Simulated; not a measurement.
# GdAg2In, a composed functional: a self-consistent calculation at fixed positions

Program: an electronic-structure code (development build), plane waves with its own PAW datasets. The cell is a known structure type with other elements put in, at an estimated volume. It was generated, and needn't be a real material.

## Input

Lengths are in Å, energies in eV and positions fractional. Keys for the starting density, mixing and convergence are left out.

```yaml
crystal:
  lattice:
    - [0.0, 3.457626, 3.457626]
    - [3.457626, 0.0, 3.457626]
    - [3.457626, 3.457626, 0.0]
  atoms:
    - { symbol: Gd, position: [0.5, 0.5, 0.5] }
    - { symbol: Ag, position: [0.25, 0.25, 0.25] }
    - { symbol: Ag, position: [0.75, 0.75, 0.75] }
    - { symbol: In, position: [0.0, 0.0, 0.0] }
kpoints:
  mp_grid: { grid: [3, 3, 3], shift: [0, 0, 0] }
magnetization:
  spin_polarized: false
scf:
  occupations: { method: gaussian, width: 0.1408 }
hamiltonian:
  pseudopotentials: { kind: paw }
  xc:
    exchange: pbe
    correlation: pbe
    exx: { coeff: 0.191, omega: 0.333 }
basis:
  ecutwfc: 420
```

## Result

The hybrid ran on the mesh above. Its free energy and density were then corrected to a 5×5×5 mesh, by adding the change that a PBE run showed between the two meshes.

- Free energy: -30113.1724 eV per cell, -7528.2931 eV per atom (its zero depends on the PAW datasets)
- Valence electrons: 69
- Spin: not polarised

Electrons near each atom are the smooth valence density's integral over a sphere (radii in Å: Gd 1.40, Ag 1.40, In 1.40). The spheres may overlap, only waves up to 11 Å⁻¹ are summed, and the values aren't ionic charges.

| Atom | Electrons |
|---|---|
| Gd 1 | 15.96 |
| Ag 2 | 18.17 |
| Ag 3 | 18.17 |
| In 4 | 11.51 |

Long-wave Fourier components of the smooth valence density, as its integral over the cell times exp(-iG·r), in electrons:

| h k l | d, Å | Re | Im |
|---|---|---|---|
| 0 0 1 | 3.993 | -3.57 | 0.00 |
| 0 1 0 | 3.993 | -3.57 | 0.00 |
| 1 0 0 | 3.993 | -3.57 | 0.00 |
| 1 1 1 | 3.993 | -3.57 | 0.00 |
| 0 1 1 | 3.458 | -7.47 | 0.00 |
| 1 0 1 | 3.458 | -7.47 | 0.00 |
| 1 1 0 | 3.458 | -7.47 | 0.00 |
| 0 1 -1 | 2.445 | 36.0 | 0.00 |
| 1 0 -1 | 2.445 | 36.0 | 0.00 |
| 1 1 2 | 2.445 | 36.0 | 0.00 |
| 1 2 1 | 2.445 | 36.0 | 0.00 |
| 1 -1 0 | 2.445 | 36.0 | 0.00 |
| 2 1 1 | 2.445 | 36.0 | 0.00 |
| 0 1 2 | 2.085 | -2.12 | 0.00 |

This state isn't known to be the ground state.
